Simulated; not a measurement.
# RbSrB4Ir4, PBE: a self-consistent calculation at fixed positions

Program: an electronic-structure code (development build), plane waves with its own PAW datasets. The cell is a crystal's, with a point defect. It was generated, and needn't be a real material.

## Input

Lengths are in Å, energies in eV and positions fractional. Keys for the starting density, mixing and convergence are left out.

```yaml
crystal:
  lattice:
    - [-0.007385, 4.701035, 3.154353]
    - [0.045037, -4.648805, 3.072859]
    - [5.489894, -0.056002, -3.080112]
  atoms:
    - { symbol: Rb, position: [0.010805, 0.966379, 0.999788] }
    - { symbol: Sr, position: [0.730886, 0.28197, 0.461047] }
    - { symbol: B, position: [0.330209, 0.650534, 0.026905] }
    - { symbol: B, position: [0.628472, 0.325367, 0.97468] }
    - { symbol: B, position: [0.469805, 0.656947, 0.549259] }
    - { symbol: B, position: [0.077907, 0.967579, 0.476895] }
    - { symbol: Ir, position: [0.340131, 0.32953, 0.696795] }
    - { symbol: Ir, position: [0.673136, 0.65926, 0.26171] }
    - { symbol: Ir, position: [0.336903, 0.864985, 0.743078] }
    - { symbol: Ir, position: [0.125368, 0.605971, 0.250462] }
kpoints:
  mp_grid: { grid: [4, 4, 3], shift: [0.5, 0.0, 0.5] }
magnetization:
  spin_polarized: false
scf:
  occupations: { method: fermi_dirac }
  lower_state_search: "off"
hamiltonian:
  pseudopotentials: { kind: paw }
  xc: pbe
basis:
  ecutwfc: 420
```

## Result

- Free energy: -55176.9264 eV per cell, -5517.6926 eV per atom (its zero depends on the PAW datasets)
- Energy extrapolated to zero smearing: -55176.8788 eV per cell
- Valence electrons: 99
- k-points at the start of the run: 24
- Spin: not polarised

Electrons near each atom are the smooth valence density's integral over a sphere (radii in Å: Rb 1.40, Sr 1.40, B 1.15, Ir 1.40). The spheres may overlap, only waves up to 11 Å⁻¹ are summed, and the values aren't ionic charges.

| Atom | Electrons |
|---|---|
| Rb 1 | 7.63 |
| Sr 2 | 8.16 |
| B 3 | 2.93 |
| B 4 | 2.98 |
| B 5 | 3.06 |
| B 6 | 3.58 |
| Ir 7 | 16.50 |
| Ir 8 | 16.38 |
| Ir 9 | 16.27 |
| Ir 10 | 16.21 |

Long-wave Fourier components of the smooth valence density, as its integral over the cell times exp(-iG·r), in electrons:

| h k l | d, Å | Re | Im |
|---|---|---|---|
| 0 0 1 | 5.508 | -6.81 | -2.27 |
| 1 0 0 | 4.727 | -8.26 | -15.9 |
| 1 0 -1 | 4.713 | -17.9 | 15.3 |
| 0 1 0 | 4.688 | -11.9 | 14.6 |
| 1 -1 0 | 4.674 | 0.62 | -6.18 |
| 0 1 -1 | 4.630 | -12.5 | -12.2 |
| 1 -1 -1 | 3.584 | -0.02 | -0.54 |
| 1 -1 1 | 3.544 | 5.11 | 1.14 |
| 1 1 -1 | 3.113 | -0.81 | -2.43 |
| 0 1 1 | 3.011 | 19.1 | 21.0 |
| 1 0 1 | 3.010 | 24.5 | -14.7 |
| 1 0 -2 | 2.998 | 19.2 | 12.2 |
| 0 1 -2 | 2.966 | 15.3 | -18.9 |
| 0 0 2 | 2.754 | -22.4 | -3.50 |

This state isn't known to be the ground state.
